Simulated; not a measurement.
# GeBaAg2Se4, PBE: a self-consistent calculation at fixed positions

Program: an electronic-structure code (development build), plane waves with its own PAW datasets. The cell is strained, with displaced atoms. It was generated, and needn't be a real material.

## Input

Lengths are in Å, energies in eV and positions fractional. Keys for the starting density, mixing and convergence are left out.

```yaml
crystal:
  lattice:
    - [-3.484372, 3.585563, 4.074757]
    - [3.484501, -3.58597, 4.075224]
    - [3.484391, 3.585988, -4.075114]
  atoms:
    - { symbol: Ge, position: [0.505782, 0.49617, 0.987807] }
    - { symbol: Ba, position: [0.996803, 0.999687, 0.99238] }
    - { symbol: Ag, position: [0.714103, 0.206754, 0.517471] }
    - { symbol: Ag, position: [0.283754, 0.767596, 0.495044] }
    - { symbol: Se, position: [0.858382, 0.849618, 0.38312] }
    - { symbol: Se, position: [0.460462, 0.461922, 0.619393] }
    - { symbol: Se, position: [0.158333, 0.530509, 0.015907] }
    - { symbol: Se, position: [0.526922, 0.124268, 0.976296] }
kpoints:
  mp_grid: { grid: [4, 4, 4], shift: [0.0, 0.0, 0.0] }
magnetization:
  spin_polarized: false
scf:
  occupations: { method: fermi_dirac }
  lower_state_search: "off"
hamiltonian:
  pseudopotentials: { kind: paw }
  xc: pbe
basis:
  ecutwfc: 420
```

## Result

- Free energy: -47307.2296 eV per cell, -5913.4037 eV per atom (its zero depends on the PAW datasets)
- Energy extrapolated to zero smearing: -47307.2271 eV per cell
- Valence electrons: 126
- k-points at the start of the run: 36
- Spin: not polarised

Electrons near each atom are the smooth valence density's integral over a sphere (radii in Å: Ge 1.40, Ba 1.40, Ag 1.40, Se 1.40). The spheres may overlap, only waves up to 11 Å⁻¹ are summed, and the values aren't ionic charges.

| Atom | Electrons |
|---|---|
| Ge 1 | 13.33 |
| Ba 2 | 7.33 |
| Ag 3 | 17.99 |
| Ag 4 | 18.11 |
| Se 5 | 15.12 |
| Se 6 | 15.24 |
| Se 7 | 15.15 |
| Se 8 | 15.11 |

Long-wave Fourier components of the smooth valence density, as the integral over the cell of the density times exp(-iG·r), in electrons:

| h k l | d, Å | Re | Im |
|---|---|---|---|
| 0 1 -1 | 5.384 | -25.4 | -1.88 |
| 1 0 0 | 5.384 | -23.5 | -1.41 |
| 0 1 0 | 5.297 | -8.24 | 1.05 |
| 1 0 -1 | 5.296 | -6.66 | 4.64 |
| 0 0 1 | 4.998 | -7.05 | 3.30 |
| 1 -1 0 | 4.998 | -7.42 | 3.16 |
| 1 1 -1 | 4.075 | -31.8 | -5.23 |
| 1 -1 1 | 3.586 | 8.48 | -0.99 |
| 1 -1 -1 | 3.484 | 5.48 | 0.15 |
| 0 2 -1 | 3.158 | 37.5 | -31.0 |
| 1 1 -2 | 3.158 | 31.5 | 36.2 |
| 1 1 0 | 3.158 | 33.7 | 37.8 |
| 2 0 -1 | 3.158 | 33.4 | -36.7 |
| 1 -2 1 | 2.969 | 2.96 | -25.0 |

This state isn't known to be the ground state.
